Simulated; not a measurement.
# Mn4Ge4Ce4, PBE: a self-consistent calculation at fixed positions

Program: an electronic-structure code (development build), plane waves with its own PAW datasets. The cell is a known structure type with other elements put in, then strained and with its atoms displaced. It was generated, and needn't be a real material.

## Input

Lengths are in Å, energies in eV and positions fractional. Keys for the starting density, mixing and convergence are left out.

```yaml
crystal:
  lattice:
    - [7.371887, 0.085845, -0.076647]
    - [0.050127, 4.157792, 0.026825]
    - [-0.088659, 0.053138, 8.398896]
  atoms:
    - { symbol: Mn, position: [0.112743, 0.263389, 0.068115] }
    - { symbol: Mn, position: [0.340339, 0.754391, 0.565211] }
    - { symbol: Mn, position: [0.643114, 0.293544, 0.427615] }
    - { symbol: Mn, position: [0.872285, 0.723054, 0.912704] }
    - { symbol: Ge, position: [0.24816, 0.215158, 0.375841] }
    - { symbol: Ge, position: [0.239203, 0.804343, 0.878446] }
    - { symbol: Ge, position: [0.758521, 0.24138, 0.101838] }
    - { symbol: Ge, position: [0.744834, 0.75548, 0.628151] }
    - { symbol: Ce, position: [0.039354, 0.266173, 0.689811] }
    - { symbol: Ce, position: [0.473941, 0.789178, 0.191616] }
    - { symbol: Ce, position: [0.557011, 0.192836, 0.824716] }
    - { symbol: Ce, position: [0.953683, 0.764607, 0.305651] }
kpoints:
  mp_grid: { grid: [3, 4, 2], shift: [0.0, 0.0, 0.0] }
magnetization:
  spin_polarized: false
scf:
  occupations: { method: fermi_dirac }
  lower_state_search: "off"
hamiltonian:
  pseudopotentials: { kind: paw }
  xc: pbe
basis:
  ecutwfc: 420
```

## Result

- Free energy: -59077.8169 eV per cell, -4923.1514 eV per atom (its zero depends on the PAW datasets)
- Energy extrapolated to zero smearing: -59077.2730 eV per cell
- Valence electrons: 164
- k-points at the start of the run: 14
- Spin: not polarised

Electrons near each atom are the smooth valence density's integral over a sphere (radii in Å: Mn 1.40, Ge 1.40, Ce 1.40). The spheres may overlap, only waves up to 11 Å⁻¹ are summed, and the values aren't ionic charges.

| Atom | Electrons |
|---|---|
| Mn 1 | 14.22 |
| Mn 2 | 14.17 |
| Mn 3 | 14.14 |
| Mn 4 | 14.35 |
| Ge 5 | 13.03 |
| Ge 6 | 13.03 |
| Ge 7 | 13.13 |
| Ge 8 | 13.06 |
| Ce 9 | 9.39 |
| Ce 10 | 9.34 |
| Ce 11 | 9.39 |
| Ce 12 | 9.36 |

Long-wave Fourier components of the smooth valence density, as its integral over the cell times exp(-iG·r), in electrons:

| h k l | d, Å | Re | Im |
|---|---|---|---|
| 0 0 1 | 8.397 | 1.88 | 1.88 |
| 1 0 0 | 7.369 | 5.51 | 2.44 |
| 1 0 -1 | 5.598 | 20.5 | 1.28 |
| 1 0 1 | 5.481 | 18.6 | 5.25 |
| 0 0 2 | 4.199 | 12.9 | 3.57 |
| 0 1 0 | 4.157 | 5.36 | 0.16 |
| 0 1 1 | 3.745 | -24.1 | -1.92 |
| 0 1 -1 | 3.706 | 29.6 | -4.08 |
| 2 0 0 | 3.684 | -28.1 | -3.56 |
| 1 0 -2 | 3.682 | -10.4 | -0.08 |
| 1 1 0 | 3.658 | -1.48 | -8.74 |
| 1 0 2 | 3.615 | 10.4 | -1.80 |
| 1 -1 0 | 3.584 | -5.63 | -6.63 |
| 2 0 -1 | 3.401 | 14.1 | 3.23 |

This state isn't known to be the ground state.
